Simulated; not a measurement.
# Se2Br2O2, PBE: a self-consistent calculation at fixed positions

Program: an electronic-structure code (development build), plane waves with its own PAW datasets. The cell is a known structure type with other elements put in, then strained and with its atoms displaced. It was generated, and needn't be a real material.

## Input

Lengths are in Å, energies in eV and positions fractional. Keys for the starting density, mixing and convergence are left out.

```yaml
crystal:
  lattice:
    - [3.99515, -0.015317, -0.019933]
    - [-0.015317, 4.042156, -0.020944]
    - [-0.038265, -0.040205, 7.65595]
  atoms:
    - { symbol: Se, position: [0.999433, 0.519931, 0.164926] }
    - { symbol: Se, position: [0.494436, 0.000362, 0.826725] }
    - { symbol: Br, position: [0.002963, 0.503872, 0.620832] }
    - { symbol: Br, position: [0.455191, 0.97502, 0.379337] }
    - { symbol: O, position: [0.001035, 0.029392, 0.006556] }
    - { symbol: O, position: [0.524547, 0.491573, 0.017707] }
kpoints:
  mp_grid: { grid: [5, 5, 3], shift: [0.0, 0.0, 0.0] }
magnetization:
  spin_polarized: false
scf:
  occupations: { method: fermi_dirac }
  lower_state_search: "off"
hamiltonian:
  pseudopotentials: { kind: paw }
  xc: pbe
basis:
  ecutwfc: 420
```

## Result

- Free energy: -17632.0408 eV per cell, -2938.6735 eV per atom (its zero depends on the PAW datasets)
- Energy extrapolated to zero smearing: -17631.9769 eV per cell
- Valence electrons: 58
- k-points at the start of the run: 38
- Spin: not polarised

Electrons near each atom are the smooth valence density's integral over a sphere (radii in Å: Se 1.40, Br 1.40, O 0.95). The spheres may overlap, only waves up to 11 Å⁻¹ are summed, and the values aren't ionic charges.

| Atom | Electrons |
|---|---|
| Se 1 | 14.38 |
| Se 2 | 14.29 |
| Br 3 | 5.86 |
| Br 4 | 5.90 |
| O 5 | 5.32 |
| O 6 | 5.34 |

Long-wave Fourier components of the smooth valence density, as its integral over the cell times exp(-iG·r), in electrons:

| h k l | d, Å | Re | Im |
|---|---|---|---|
| 0 0 1 | 7.655 | 16.9 | -0.49 |
| 0 1 0 | 4.042 | 0.00 | 1.10 |
| 1 0 0 | 3.995 | 0.17 | -0.90 |
| 0 0 2 | 3.828 | -2.63 | -2.09 |
| 0 1 -1 | 3.590 | -2.08 | -16.6 |
| 0 1 1 | 3.559 | 1.04 | 14.8 |
| 1 0 -1 | 3.556 | 0.69 | 16.5 |
| 1 0 1 | 3.527 | 0.32 | -13.8 |
| 1 -1 0 | 2.852 | -17.4 | -2.16 |
| 1 1 0 | 2.830 | -17.0 | -1.26 |
| 0 1 -2 | 2.794 | -1.60 | -24.1 |
| 1 0 -2 | 2.778 | -0.03 | 22.0 |
| 0 1 2 | 2.765 | -0.21 | 20.9 |
| 1 0 2 | 2.750 | 2.06 | -20.4 |

This state isn't known to be the ground state.
